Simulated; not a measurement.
# NiBe2Se4, LDA +U: a self-consistent calculation at fixed positions

Program: an electronic-structure code (development build), plane waves with its own PAW datasets. The cell is a known structure type with other elements put in, then strained and with its atoms displaced. It was generated, and needn't be a real material.

## Input

Lengths are in Å, energies in eV and positions fractional. Keys for the starting density, mixing and convergence are left out.

```yaml
crystal:
  lattice:
    - [0.054917, 3.337506, -0.009036]
    - [6.325165, -1.565383, -0.026443]
    - [2.745496, 0.05866, -5.415953]
  atoms:
    - { symbol: Ni, position: [0.904782, 0.008665, 0.050412] }
    - { symbol: Be, position: [0.818342, 0.543383, 0.330123] }
    - { symbol: Be, position: [0.240727, 0.482651, 0.670851] }
    - { symbol: Se, position: [0.587658, 0.255308, 0.049036] }
    - { symbol: Se, position: [0.375685, 0.717042, 0.954688] }
    - { symbol: Se, position: [0.179007, 0.212072, 0.593593] }
    - { symbol: Se, position: [0.761104, 0.749139, 0.450737] }
kpoints:
  mp_grid: { grid: [6, 3, 4], shift: [0.0, 0.0, 0.5] }
magnetization:
  spin_polarized: true
scf:
  occupations: { method: fermi_dirac }
hamiltonian:
  pseudopotentials: { kind: paw }
  xc: lda
  hubbard:
    projectors: all-electron-ortho-atomic
    sites:
      - { species: Ni, l: d, u_eff: 1.8 }
      - { species: Se, l: p, u_eff: 0.0 }
    v: [{ species: [Ni, Se], l: [d, p], v: 0.25, r_cut: 2.533 }]
basis:
  ecutwfc: 420
```

## Result

- Free energy: -27481.6867 eV per cell, -3925.9552 eV per atom (its zero depends on the PAW datasets)
- Energy extrapolated to zero smearing: -27481.6325 eV per cell
- Valence electrons: 86
- k-points at the start of the run: 36
- Spin: collinear, with every site's spin moment under 0.01 μB

Electrons near each atom are the smooth valence density's integral over a sphere (radii in Å: Ni 1.38, Be 1.31, Se 1.40). The spheres may overlap, only waves up to 11 Å⁻¹ are summed, and the values aren't ionic charges.

| Atom | Electrons |
|---|---|
| Ni 1 | 18.08 |
| Be 2 | 2.39 |
| Be 3 | 2.37 |
| Se 4 | 15.15 |
| Se 5 | 14.88 |
| Se 6 | 15.10 |
| Se 7 | 15.51 |

Long-wave Fourier components of the smooth valence density, as its integral over the cell times exp(-iG·r), in electrons:

| h k l | d, Å | Re | Im |
|---|---|---|---|
| 0 1 0 | 5.651 | 13.7 | -0.55 |
| 0 0 1 | 5.402 | 15.9 | -1.89 |
| 0 1 1 | 5.293 | 14.7 | -7.04 |
| 0 1 -1 | 3.236 | 6.13 | 0.85 |
| 1 0 0 | 3.223 | -0.14 | 6.93 |
| 1 -1 0 | 3.177 | 21.7 | 9.67 |
| 0 2 1 | 3.166 | 14.4 | -6.41 |
| 0 1 2 | 3.035 | -18.7 | -7.15 |
| 1 0 1 | 2.949 | 5.51 | 2.49 |
| 1 -1 -1 | 2.899 | -14.2 | 7.14 |
| 0 2 0 | 2.825 | -25.9 | -10.1 |
| 0 0 2 | 2.701 | 39.0 | -11.6 |
| 0 2 2 | 2.647 | -19.4 | -10.2 |
| 1 1 1 | 2.627 | 48.7 | 9.69 |

This state isn't known to be the ground state.
